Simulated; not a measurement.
# EuKC4, PBE: a self-consistent calculation at fixed positions

Program: an electronic-structure code (development build), plane waves with its own PAW datasets. The cell is a crystal's, with a point defect. It was generated, and needn't be a real material.

## Input

Lengths are in Å, energies in eV and positions fractional. Keys for the starting density, mixing and convergence are left out.

```yaml
crystal:
  lattice:
    - [3.619249, 2.273365, 0.000432]
    - [3.618953, -2.272896, 0.004421]
    - [2.27676, 0.006717, -7.497161]
  atoms:
    - { symbol: Eu, position: [0.185049, 0.83325, 0.761719] }
    - { symbol: K, position: [0.813013, 0.192445, 0.247963] }
    - { symbol: C, position: [0.418963, 0.134147, 0.950916] }
    - { symbol: C, position: [0.871555, 0.565271, 0.555877] }
    - { symbol: C, position: [0.572692, 0.905265, 0.052458] }
    - { symbol: C, position: [0.101657, 0.449467, 0.447526] }
kpoints:
  mp_grid: { grid: [5, 5, 3], shift: [0.5, 0.5, 0.0] }
magnetization:
  spin_polarized: false
scf:
  occupations: { method: fermi_dirac }
  lower_state_search: "off"
hamiltonian:
  pseudopotentials: { kind: paw }
  xc: pbe
basis:
  ecutwfc: 420
```

## Result

- Free energy: -11296.7570 eV per cell, -1882.7928 eV per atom (its zero depends on the PAW datasets)
- Energy extrapolated to zero smearing: -11296.2964 eV per cell
- Valence electrons: 42
- k-points at the start of the run: 38
- Spin: not polarised

Electrons near each atom are the smooth valence density's integral over a sphere (radii in Å: Eu 1.40, K 1.40, C 1.06). The spheres may overlap, only waves up to 11 Å⁻¹ are summed, and the values aren't ionic charges.

| Atom | Electrons |
|---|---|
| Eu 1 | 14.45 |
| K 2 | 7.87 |
| C 3 | 4.45 |
| C 4 | 4.47 |
| C 5 | 4.39 |
| C 6 | 4.42 |

Long-wave Fourier components of the smooth valence density, as its integral over the cell times exp(-iG·r), in electrons:

| h k l | d, Å | Re | Im |
|---|---|---|---|
| 0 0 1 | 7.499 | 1.24 | 6.88 |
| 0 1 0 | 3.801 | 6.61 | 3.87 |
| 1 0 0 | 3.800 | 5.97 | -4.59 |
| 0 0 2 | 3.749 | -8.10 | 1.33 |
| 1 0 1 | 3.633 | 6.77 | 0.97 |
| 0 1 1 | 3.629 | -5.13 | 3.12 |
| 1 1 1 | 3.562 | 1.97 | 5.65 |
| 1 1 0 | 3.464 | 5.75 | -1.10 |
| 0 1 -1 | 3.194 | 21.7 | -3.00 |
| 1 0 -1 | 3.190 | -21.3 | -2.95 |
| 1 1 2 | 3.017 | -23.5 | 3.00 |
| 1 0 2 | 2.913 | -1.38 | 4.65 |
| 0 1 2 | 2.909 | -5.22 | -3.19 |
| 1 1 -1 | 2.846 | -0.58 | -3.75 |

This state isn't known to be the ground state.
